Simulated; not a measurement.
# Fe2N4C2, a composed functional: a self-consistent calculation at fixed positions

Program: an electronic-structure code (development build), plane waves with its own PAW datasets. The cell is disordered. It was generated, and needn't be a real material.

## Input

Lengths are in Å, energies in eV and positions fractional. Keys for the starting density, mixing and convergence are left out.

```yaml
crystal:
  lattice:
    - [4.077588, -0.191707, -0.92808]
    - [-0.139563, 4.946716, 0.307846]
    - [0.687079, -0.322082, 4.793771]
  atoms:
    - { symbol: Fe, position: [0.30917, 0.559155, 0.328875] }
    - { symbol: Fe, position: [0.065419, 0.871544, 0.752655] }
    - { symbol: "N", position: [0.634707, 0.49887, 0.753523] }
    - { symbol: "N", position: [0.456713, 0.2098, 0.007747] }
    - { symbol: "N", position: [0.574591, 0.107568, 0.621574] }
    - { symbol: "N", position: [0.582839, 0.825499, 0.988542] }
    - { symbol: C, position: [0.949369, 0.295038, 0.983591] }
    - { symbol: C, position: [0.849215, 0.03025, 0.300511] }
kpoints:
  mp_grid: { grid: [4, 4, 4], shift: [0.0, 0.0, 0.0] }
magnetization:
  spin_polarized: false
scf:
  occupations: { method: fermi_dirac }
  lower_state_search: "off"
hamiltonian:
  pseudopotentials: { kind: paw }
  xc: { exchange: r2scan, correlation: pbe }
basis:
  ecutwfc: 500
```

## Result

- Free energy: -10984.1917 eV per cell, -1373.0240 eV per atom (its zero depends on the PAW datasets)
- Energy extrapolated to zero smearing: -10984.0712 eV per cell
- Valence electrons: 60
- k-points at the start of the run: 36
- Spin: not polarised

Electrons near each atom are the smooth valence density's integral over a sphere (radii in Å: Fe 1.40, N 1.02, C 1.06). The spheres may overlap, only waves up to 11 Å⁻¹ are summed, and the values aren't ionic charges.

| Atom | Electrons |
|---|---|
| Fe 1 | 14.84 |
| Fe 2 | 15.00 |
| N 3 | 4.37 |
| N 4 | 4.34 |
| N 5 | 4.33 |
| N 6 | 4.42 |
| C 7 | 3.14 |
| C 8 | 3.09 |

Long-wave Fourier components of the smooth valence density, as the integral over the cell of the density times exp(-iG·r), in electrons:

| h k l | d, Å | Re | Im |
|---|---|---|---|
| 0 1 0 | 4.939 | 1.01 | 8.37 |
| 0 0 1 | 4.838 | 1.28 | 6.21 |
| 1 0 0 | 4.157 | -1.77 | -8.56 |
| 0 1 -1 | 3.484 | 8.36 | -17.3 |
| 0 1 1 | 3.429 | 0.48 | 11.6 |
| 1 -1 0 | 3.328 | 3.00 | 1.58 |
| 1 0 -1 | 3.284 | 7.05 | -4.16 |
| 1 1 0 | 3.051 | 16.4 | 13.6 |
| 1 0 1 | 3.037 | -6.87 | 13.7 |
| 1 -1 -1 | 2.812 | -22.5 | -6.56 |
| 1 -1 1 | 2.677 | 23.9 | -0.82 |
| 1 1 -1 | 2.664 | -11.4 | -10.1 |
| 1 1 1 | 2.505 | -1.85 | -3.37 |
| 0 2 0 | 2.469 | 6.58 | 1.80 |

This state isn't known to be the ground state. Spin polarisation was switched off, and a magnetic state may lie much lower.
